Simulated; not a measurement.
# Cs2PdCl4, a composed functional: a self-consistent calculation at fixed positions

Program: an electronic-structure code (development build), plane waves with its own PAW datasets. The cell is strained, with displaced atoms. It was generated, and needn't be a real material.

## Input

Lengths are in Å, energies in eV and positions fractional. Keys for the starting density, mixing and convergence are left out.

```yaml
crystal:
  lattice:
    - [7.274873, -0.039284, 0.001572]
    - [-0.039284, 7.187786, -0.123621]
    - [0.000992, -0.078002, 4.56542]
  atoms:
    - { symbol: Cs, position: [0.01692, 0.501, 0.488224] }
    - { symbol: Cs, position: [0.496127, 0.004723, 0.514725] }
    - { symbol: Pd, position: [0.988361, 0.999024, 0.997014] }
    - { symbol: Cl, position: [0.212242, 0.229804, 0.998515] }
    - { symbol: Cl, position: [0.777399, 0.213848, 0.992566] }
    - { symbol: Cl, position: [0.766084, 0.773003, 0.97165] }
    - { symbol: Cl, position: [0.234345, 0.778988, 0.01127] }
kpoints:
  mp_grid: { grid: [3, 3, 4], shift: [0.5, 0.5, 0.5] }
magnetization:
  spin_polarized: false
scf:
  occupations: { method: gaussian, width: 0.2459 }
  lower_state_search: "off"
hamiltonian:
  pseudopotentials: { kind: paw }
  xc:
    exchange: { pbe: { weight: 1.0, kappa: 0.814, mu: 0.1509 } }
    correlation: pbesol
basis:
  ecutwfc: 420
```

## Result

- Free energy: -22435.3949 eV per cell, -3205.0564 eV per atom (its zero depends on the PAW datasets)
- Energy extrapolated to zero smearing: -22435.3949 eV per cell
- Valence electrons: 64
- k-points at the start of the run: 18
- Spin: not polarised

Electrons near each atom are the smooth valence density's integral over a sphere (radii in Å: Cs 1.40, Pd 1.40, Cl 1.28). The spheres may overlap, only waves up to 11 Å⁻¹ are summed, and the values aren't ionic charges.

| Atom | Electrons |
|---|---|
| Cs 1 | 6.70 |
| Cs 2 | 6.70 |
| Pd 3 | 17.48 |
| Cl 4 | 6.25 |
| Cl 5 | 6.31 |
| Cl 6 | 6.25 |
| Cl 7 | 6.21 |

Long-wave Fourier components of the smooth valence density, as its integral over the cell times exp(-iG·r), in electrons:

| h k l | d, Å | Re | Im |
|---|---|---|---|
| 1 0 0 | 7.274 | 20.3 | 0.33 |
| 0 1 0 | 7.184 | 20.8 | 0.00 |
| 1 -1 0 | 5.140 | 3.90 | 2.79 |
| 1 1 0 | 5.084 | 3.82 | 1.10 |
| 0 0 1 | 4.563 | 24.9 | 1.22 |
| 0 1 -1 | 3.913 | 17.0 | -0.97 |
| 1 0 1 | 3.866 | 14.9 | 1.16 |
| 1 0 -1 | 3.865 | 17.7 | 1.93 |
| 0 1 1 | 3.794 | 16.2 | 1.24 |
| 2 0 0 | 3.637 | 4.47 | 0.74 |
| 0 2 0 | 3.592 | 4.82 | -0.36 |
| 1 -1 1 | 3.455 | 20.5 | 2.84 |
| 1 1 -1 | 3.438 | 20.8 | 0.65 |
| 1 -1 -1 | 3.372 | 20.4 | 0.73 |

This state isn't known to be the ground state.
